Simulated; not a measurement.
# CrCl3Rb, PBE +U: a self-consistent calculation at fixed positions

Program: an electronic-structure code (development build), plane waves with its own PAW datasets. The cell is a known structure type with other elements put in, at an estimated volume. It was generated, and needn't be a real material.

## Input

Lengths are in Å, energies in eV and positions fractional. Keys for the starting density, mixing and convergence are left out.

```yaml
crystal:
  lattice:
    - [5.01130348, 0.0, 0.0]
    - [0.0, 5.01130348, 0.0]
    - [0.0, 0.0, 5.01130348]
  atoms:
    - { symbol: Cr, position: [0.0, 0.0, 0.0], spin: 3.0 }
    - { symbol: Cl, position: [0.5, 0.0, 0.0] }
    - { symbol: Cl, position: [0.0, 0.5, 0.0] }
    - { symbol: Cl, position: [0.0, 0.0, 0.5] }
    - { symbol: Rb, position: [0.5, 0.5, 0.5] }
kpoints:
  mp_grid: { grid: [4, 4, 4], shift: [0.0, 0.0, 0.0] }
magnetization:
  spin_polarized: true
scf:
  occupations: { method: fermi_dirac }
hamiltonian:
  pseudopotentials: { kind: paw }
  xc: pbe
  hubbard:
    sites: [{ species: Cr, l: d, u_eff: 5.32 }]
    projectors: all-electron-ortho-atomic
basis:
  ecutwfc: 420
```

## Result

- Free energy: -9888.4550 eV per cell, -1977.6910 eV per atom (its zero depends on the PAW datasets)
- Energy extrapolated to zero smearing: -9888.4322 eV per cell
- Valence electrons: 44
- k-points at the start of the run: 10
- Spin: collinear
- Total spin moment of the cell: about 4.0 μB

Electrons near each atom are the smooth valence density's integral over a sphere (radii in Å: Cr 1.40, Cl 1.28, Rb 1.40). The spheres may overlap, only waves up to 11 Å⁻¹ are summed, and the values aren't ionic charges. The spin moments are the program's own, from other spheres that don't overlap.

| Atom | Electrons | Spin moment, μB |
|---|---|---|
| Cr 1 | 12.96 | 3.68 |
| Cl 2 | 6.26 | -0.06 |
| Cl 3 | 6.26 | -0.06 |
| Cl 4 | 6.26 | -0.06 |
| Rb 5 | 7.44 | 0.00 |

Eigenvalues of the Hubbard occupation matrices (spin up; spin down):

- Cr 1 3d: 0.69 0.69 0.99 0.99 0.99; 0.03 0.03 0.03 0.09 0.09

Long-wave Fourier components of the smooth valence density, as its integral over the cell times exp(-iG·r), in electrons:

| h k l | d, Å | Re | Im |
|---|---|---|---|
| 0 0 1 | 5.011 | 10.7 | 0.00 |
| 0 1 0 | 5.011 | 10.7 | 0.00 |
| 1 0 0 | 5.011 | 10.7 | 0.00 |
| 0 1 1 | 3.543 | 10.9 | 0.00 |
| 0 1 -1 | 3.543 | 10.9 | 0.00 |
| 1 0 1 | 3.543 | 10.9 | 0.00 |
| 1 0 -1 | 3.543 | 10.9 | 0.00 |
| 1 1 0 | 3.543 | 10.9 | 0.00 |
| 1 -1 0 | 3.543 | 10.9 | 0.00 |
| 1 1 1 | 2.893 | -4.86 | 0.00 |
| 1 1 -1 | 2.893 | -4.86 | 0.00 |
| 1 -1 1 | 2.893 | -4.86 | 0.00 |
| 1 -1 -1 | 2.893 | -4.86 | 0.00 |
| 0 0 2 | 2.506 | 19.2 | 0.00 |

A later search on this cell and these settings reached a state 15 meV per atom lower, so the state above isn't the ground state.
